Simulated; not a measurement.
# P2Cu2Hf2, a composed functional: a self-consistent calculation at fixed positions

Program: an electronic-structure code (development build), plane waves with its own PAW datasets. The cell is disordered. It was generated, and needn't be a real material.

## Input

Lengths are in Å, energies in eV and positions fractional. Keys for the starting density, mixing and convergence are left out.

```yaml
crystal:
  lattice:
    - [5.350467, -0.35674, 0.93528]
    - [-0.405543, 5.276629, 0.301418]
    - [-0.18928, -0.699978, 5.647768]
  atoms:
    - { symbol: P, position: [0.524244, 0.988305, 0.101831] }
    - { symbol: P, position: [0.084696, 0.44336, 0.344325] }
    - { symbol: Cu, position: [0.032258, 0.976877, 0.009155] }
    - { symbol: Cu, position: [0.596507, 0.476374, 0.296352] }
    - { symbol: Hf, position: [0.725259, 0.014281, 0.574969] }
    - { symbol: Hf, position: [0.332836, 0.505155, 0.834708] }
kpoints:
  mp_grid: { grid: [4, 4, 3], shift: [0.5, 0.0, 0.5] }
magnetization:
  spin_polarized: false
scf:
  occupations: { method: methfessel_paxton, width: 0.0208 }
  lower_state_search: "off"
hamiltonian:
  pseudopotentials: { kind: paw }
  xc: { exchange: r2scan, correlation: pbe }
basis:
  ecutwfc: 500
```

## Result

- Free energy: -46236.1436 eV per cell, -7706.0239 eV per atom (its zero depends on the PAW datasets)
- Energy extrapolated to zero smearing: -46236.1437 eV per cell
- Valence electrons: 100
- k-points at the start of the run: 24
- Spin: not polarised

Electrons near each atom are the smooth valence density's integral over a sphere (radii in Å: P 1.39, Cu 1.40, Hf 1.40). The spheres may overlap, only waves up to 11 Å⁻¹ are summed, and the values aren't ionic charges.

| Atom | Electrons |
|---|---|
| P 1 | 4.18 |
| P 2 | 4.13 |
| Cu 3 | 18.10 |
| Cu 4 | 18.14 |
| Hf 5 | 23.44 |
| Hf 6 | 23.47 |

Long-wave Fourier components of the smooth valence density, as its integral over the cell times exp(-iG·r), in electrons:

| h k l | d, Å | Re | Im |
|---|---|---|---|
| 0 0 1 | 5.628 | 4.59 | 6.63 |
| 1 0 0 | 5.344 | -12.3 | 7.71 |
| 0 1 0 | 5.250 | 0.15 | -2.31 |
| 1 0 1 | 4.176 | 27.6 | -30.4 |
| 1 -1 0 | 3.999 | 27.0 | 23.4 |
| 0 1 -1 | 3.929 | -0.93 | -1.10 |
| 0 1 1 | 3.755 | -6.00 | 12.2 |
| 1 0 -1 | 3.631 | 0.55 | -31.5 |
| 1 1 0 | 3.534 | 33.5 | 27.7 |
| 1 -1 1 | 3.496 | -12.4 | -14.0 |
| 1 1 1 | 3.079 | -10.6 | -10.4 |
| 1 -1 -1 | 3.066 | 47.3 | -5.96 |
| 1 1 -1 | 2.913 | 41.5 | -2.98 |
| 0 0 2 | 2.814 | 3.91 | 7.19 |

This state isn't known to be the ground state.
